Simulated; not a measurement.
# H2Sr, r2SCAN: a self-consistent calculation at fixed positions

Program: an electronic-structure code (development build), plane waves with its own PAW datasets. The cell is a known structure type with other elements put in, at an estimated volume. It was generated, and needn't be a real material.

## Input

Lengths are in Å, energies in eV and positions fractional. Keys for the starting density, mixing and convergence are left out.

```yaml
crystal:
  lattice:
    - [0.0, 3.160445, 3.160445]
    - [3.160445, 0.0, 3.160445]
    - [3.160445, 3.160445, 0.0]
  atoms:
    - { symbol: H, position: [0.25, 0.25, 0.25] }
    - { symbol: H, position: [0.75, 0.75, 0.75] }
    - { symbol: Sr, position: [0.0, 0.0, 0.0] }
kpoints:
  mp_grid: { grid: [5, 5, 5], shift: [0.0, 0.0, 0.0] }
magnetization:
  spin_polarized: false
scf:
  occupations: { method: gaussian, width: 0.2479 }
  lower_state_search: "off"
hamiltonian:
  pseudopotentials: { kind: paw }
  xc: r2scan
basis:
  ecutwfc: 500
```

## Result

- Free energy: -3588.6473 eV per cell, -1196.2158 eV per atom (its zero depends on the PAW datasets)
- Energy extrapolated to zero smearing: -3588.6473 eV per cell
- Valence electrons: 12
- k-points at the start of the run: 10
- Spin: not polarised

Electrons near each atom are the smooth valence density's integral over a sphere (radii in Å: H 0.66, Sr 1.40). The spheres may overlap, only waves up to 11 Å⁻¹ are summed, and the values aren't ionic charges.

| Atom | Electrons |
|---|---|
| H 1 | 0.62 |
| H 2 | 0.62 |
| Sr 3 | 7.91 |

Long-wave Fourier components of the smooth valence density, as the integral over the cell of the density times exp(-iG·r), in electrons:

| h k l | d, Å | Re | Im |
|---|---|---|---|
| 0 0 1 | 3.649 | 5.65 | 0.00 |
| 0 1 0 | 3.649 | 5.65 | 0.00 |
| 1 0 0 | 3.649 | 5.65 | 0.00 |
| 1 1 1 | 3.649 | 5.65 | 0.00 |
| 0 1 1 | 3.160 | 3.14 | 0.00 |
| 1 0 1 | 3.160 | 3.14 | 0.00 |
| 1 1 0 | 3.160 | 3.14 | 0.00 |
| 0 1 -1 | 2.235 | 4.14 | 0.00 |
| 1 0 -1 | 2.235 | 4.14 | 0.00 |
| 1 1 2 | 2.235 | 4.14 | 0.00 |
| 1 2 1 | 2.235 | 4.14 | 0.00 |
| 1 -1 0 | 2.235 | 4.14 | 0.00 |
| 2 1 1 | 2.235 | 4.14 | 0.00 |
| 1 1 -1 | 1.906 | 2.06 | 0.00 |

This state isn't known to be the ground state.
